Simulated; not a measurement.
# Mn2Se2, PBE: a self-consistent calculation at fixed positions

Program: an electronic-structure code (development build), plane waves with its own PAW datasets. The cell is a known structure type with other elements put in, at an estimated volume, with no exact symmetry. It was generated, and needn't be a real material.

## Input

Lengths are in Å, energies in eV and positions fractional. Keys for the starting density, mixing and convergence are left out.

```yaml
crystal:
  lattice:
    - [4.273586, 0.005747, -0.001051]
    - [-2.131816, 3.637245, -0.007112]
    - [-0.001699, -0.014265, 6.929523]
  atoms:
    - { symbol: Mn, position: [0.327951, 0.674051, 0.996995], spin: 2.67, spin_axis: [0.0, 0.0, 1.0] }
    - { symbol: Mn, position: [0.629864, 0.304706, 0.510919], spin: 2.67, spin_axis: [1.0, 0.0, 0.0] }
    - { symbol: Se, position: [0.292514, 0.655793, 0.396374] }
    - { symbol: Se, position: [0.639302, 0.27264, 0.9228] }
kpoints:
  mp_grid: { grid: [5, 5, 3], shift: [0.0, 0.5, 0.5] }
magnetization:
  noncollinear: true
  spin_orbit: false
scf:
  occupations: { method: fermi_dirac }
hamiltonian:
  pseudopotentials: { kind: paw }
  xc: pbe
basis:
  ecutwfc: 420
```

## Result

The moments were held by a constraint that the input above leaves out: spin_locking {"lock_directions": true}.

- Free energy: -18736.7688 eV per cell, -4684.1922 eV per atom (its zero depends on the PAW datasets)
- Energy extrapolated to zero smearing: -18736.7620 eV per cell
- Valence electrons: 62
- k-points at the start of the run: 38
- Spin: spinor wavefunctions
- Total spin moment of the cell: about (4.9, 0.0, 4.9) μB

Electrons near each atom are the smooth valence density's integral over a sphere (radii in Å: Mn 1.40, Se 1.40). The spheres may overlap, only waves up to 11 Å⁻¹ are summed, and the values aren't ionic charges. The spin moments are the program's own, under a smooth weight round each atom that overlaps its neighbours', so an atom can show some of a neighbour's spin and they needn't add up to the total.

| Atom | Electrons | Spin moment (x, y, z), μB |
|---|---|---|
| Mn 1 | 14.08 | 0.01, 0.00, 4.02 |
| Mn 2 | 13.88 | 4.10, 0.00, 0.01 |
| Se 3 | 15.11 | 0.11, 0.00, 0.04 |
| Se 4 | 15.21 | 0.02, 0.00, 0.16 |

Long-wave Fourier components of the smooth valence density, as its integral over the cell times exp(-iG·r), in electrons:

| h k l | d, Å | Re | Im |
|---|---|---|---|
| 0 0 1 | 6.929 | 1.35 | -0.88 |
| 1 0 0 | 3.690 | -24.3 | -4.19 |
| 1 -1 0 | 3.681 | -27.9 | -0.59 |
| 0 1 0 | 3.640 | -17.5 | -2.55 |
| 0 0 2 | 3.465 | 32.0 | 20.2 |
| 1 0 -1 | 3.260 | 9.36 | 1.49 |
| 1 0 1 | 3.253 | -13.0 | -2.92 |
| 1 -1 1 | 3.253 | 7.65 | 4.46 |
| 1 -1 -1 | 3.249 | -11.8 | 3.47 |
| 0 1 -1 | 3.228 | -9.19 | -0.73 |
| 0 1 1 | 3.217 | 13.8 | 4.81 |
| 1 0 -2 | 2.529 | -18.9 | 7.05 |
| 1 -1 2 | 2.525 | -17.3 | -13.6 |
| 1 0 2 | 2.523 | -10.7 | -6.61 |
